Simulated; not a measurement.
# B8K2Gd2, r2SCAN: a self-consistent calculation at fixed positions

Program: an electronic-structure code (development build), plane waves with its own PAW datasets. The cell is a known structure type with other elements put in, then strained and with its atoms displaced. It was generated, and needn't be a real material.

## Input

Lengths are in Å, energies in eV and positions fractional. Keys for the starting density, mixing and convergence are left out.

```yaml
crystal:
  lattice:
    - [5.274608, 0.006384, -0.014253]
    - [0.006384, 5.275935, -0.007413]
    - [-0.018704, -0.009727, 6.939336]
  atoms:
    - { symbol: B, position: [0.602671, 0.101877, 0.298872] }
    - { symbol: B, position: [0.400552, 0.606645, 0.298764] }
    - { symbol: B, position: [0.89067, 0.390751, 0.29586] }
    - { symbol: B, position: [0.096066, 0.907855, 0.291558] }
    - { symbol: B, position: [0.604995, 0.387526, 0.708079] }
    - { symbol: B, position: [0.394506, 0.882569, 0.707139] }
    - { symbol: B, position: [0.902277, 0.113327, 0.70514] }
    - { symbol: B, position: [0.104616, 0.597147, 0.706447] }
    - { symbol: K, position: [0.256933, 0.245286, 0.008166] }
    - { symbol: K, position: [0.765391, 0.755227, 0.000168] }
    - { symbol: Gd, position: [0.251747, 0.25578, 0.502552] }
    - { symbol: Gd, position: [0.7543, 0.73962, 0.504872] }
kpoints:
  mp_grid: { grid: [4, 4, 3], shift: [0.0, 0.5, 0.0] }
magnetization:
  spin_polarized: false
scf:
  occupations: { method: fermi_dirac }
  lower_state_search: standard
hamiltonian:
  pseudopotentials: { kind: paw }
  xc: r2scan
basis:
  ecutwfc: 500
```

## Result

- Free energy: -22992.4230 eV per cell, -1916.0353 eV per atom (its zero depends on the PAW datasets)
- Energy extrapolated to zero smearing: -22992.2802 eV per cell
- Valence electrons: 78
- k-points at the start of the run: 24
- Spin: not polarised

Electrons near each atom are the smooth valence density's integral over a sphere (radii in Å: B 1.15, K 1.40, Gd 1.40). The spheres may overlap, only waves up to 11 Å⁻¹ are summed, and the values aren't ionic charges.

| Atom | Electrons |
|---|---|
| B 1 | 2.34 |
| B 2 | 2.32 |
| B 3 | 2.35 |
| B 4 | 2.32 |
| B 5 | 2.37 |
| B 6 | 2.31 |
| B 7 | 2.34 |
| B 8 | 2.39 |
| K 9 | 7.98 |
| K 10 | 7.97 |
| Gd 11 | 16.29 |
| Gd 12 | 16.26 |

Long-wave Fourier components of the smooth valence density, as its integral over the cell times exp(-iG·r), in electrons:

| h k l | d, Å | Re | Im |
|---|---|---|---|
| 0 0 1 | 6.939 | -22.1 | 0.39 |
| 0 1 0 | 5.276 | -1.07 | -0.30 |
| 1 0 0 | 5.274 | 0.66 | 0.06 |
| 1 0 -1 | 4.210 | 0.47 | -0.14 |
| 0 1 -1 | 4.205 | 2.30 | 0.53 |
| 0 1 1 | 4.194 | 1.27 | -0.26 |
| 1 0 1 | 4.188 | -0.11 | 0.01 |
| 1 1 0 | 3.735 | -31.4 | 0.68 |
| 1 -1 0 | 3.726 | 31.5 | -1.38 |
| 0 0 2 | 3.470 | 23.9 | -1.49 |
| 1 1 -1 | 3.297 | 10.7 | 0.92 |
| 1 -1 -1 | 3.285 | -10.5 | -0.05 |
| 1 1 1 | 3.281 | 10.6 | 0.52 |
| 1 -1 1 | 3.280 | -10.7 | -0.21 |

This state isn't known to be the ground state.
